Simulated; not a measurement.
# Na8Pd2O6, PBE: a self-consistent calculation at fixed positions

Program: an electronic-structure code (development build), plane waves with its own PAW datasets. The cell is a known structure type with other elements put in, then strained and with its atoms displaced. It was generated, and needn't be a real material.

## Input

Lengths are in Å, energies in eV and positions fractional. Keys for the starting density, mixing and convergence are left out.

```yaml
crystal:
  lattice:
    - [8.340116, 0.262552, 0.036347]
    - [-2.12071, 5.846664, -0.004334]
    - [-0.068734, -2.910997, 4.95162]
  atoms:
    - { symbol: Na, position: [0.293919, 0.821951, 0.716017] }
    - { symbol: Na, position: [0.102575, 0.652329, 0.211194] }
    - { symbol: Na, position: [0.203514, 0.299204, 0.621609] }
    - { symbol: Pd, position: [0.996704, 0.980757, 0.987783] }
    - { symbol: O, position: [0.847286, 0.685926, 0.004282] }
    - { symbol: O, position: [0.55263, 0.881293, 0.553909] }
    - { symbol: O, position: [0.084336, 0.329896, 0.318254] }
    - { symbol: Na, position: [0.786506, 0.81128, 0.381544] }
    - { symbol: Na, position: [0.59939, 0.650055, 0.761086] }
    - { symbol: Na, position: [0.37797, 0.447974, 0.254592] }
    - { symbol: Na, position: [0.685152, 0.26072, 0.945236] }
    - { symbol: O, position: [0.37171, 0.687792, 0.004922] }
    - { symbol: O, position: [0.065579, 0.947059, 0.687943] }
    - { symbol: O, position: [0.589771, 0.321086, 0.331484] }
    - { symbol: Na, position: [0.875497, 0.465173, 0.555013] }
    - { symbol: Pd, position: [0.506994, 0.985334, 0.296154] }
kpoints:
  mp_grid: { grid: [3, 4, 4], shift: [0.0, 0.0, 0.0] }
magnetization:
  spin_polarized: false
scf:
  occupations: { method: gaussian, width: 0.1597 }
  lower_state_search: "off"
hamiltonian:
  pseudopotentials: { kind: paw }
  xc: pbe
basis:
  ecutwfc: 420
```

## Result

- Free energy: -29240.0669 eV per cell, -1827.5042 eV per atom (its zero depends on the PAW datasets)
- Energy extrapolated to zero smearing: -29239.9812 eV per cell
- Valence electrons: 144
- k-points at the start of the run: 26
- Spin: not polarised

Electrons near each atom are the smooth valence density's integral over a sphere (radii in Å: Na 1.40, Pd 1.40, O 0.95). The spheres may overlap, only waves up to 11 Å⁻¹ are summed, and the values aren't ionic charges.

| Atom | Electrons |
|---|---|
| Na 1 | 8.44 |
| Na 2 | 8.34 |
| Na 3 | 8.51 |
| Pd 4 | 18.06 |
| O 5 | 5.66 |
| O 6 | 5.64 |
| O 7 | 5.62 |
| Na 8 | 8.55 |
| Na 9 | 8.46 |
| Na 10 | 8.46 |
| Na 11 | 8.41 |
| O 12 | 5.71 |
| O 13 | 5.71 |
| O 14 | 5.65 |
| Na 15 | 8.43 |
| Pd 16 | 18.09 |

Long-wave Fourier components of the smooth valence density, as its integral over the cell times exp(-iG·r), in electrons:

| h k l | d, Å | Re | Im |
|---|---|---|---|
| 1 0 0 | 7.762 | -2.25 | 1.12 |
| 1 -1 0 | 5.231 | 1.75 | 2.03 |
| 0 1 0 | 5.099 | 9.49 | 16.9 |
| 0 1 -1 | 5.053 | 13.7 | 5.10 |
| 0 0 1 | 4.954 | -1.40 | -11.2 |
| 1 0 -1 | 4.628 | 11.4 | -8.49 |
| 1 -1 1 | 4.569 | 14.6 | 4.99 |
| 1 1 -1 | 3.964 | 8.24 | -9.16 |
| 2 0 0 | 3.881 | 18.2 | -8.55 |
| 2 -1 0 | 3.840 | 40.2 | -11.0 |
| 1 0 1 | 3.835 | 12.0 | 11.1 |
| 1 1 0 | 3.687 | -1.31 | 0.27 |
| 2 0 -1 | 3.413 | 2.87 | 22.4 |
| 2 -1 1 | 3.337 | 23.3 | -6.30 |

This state isn't known to be the ground state.
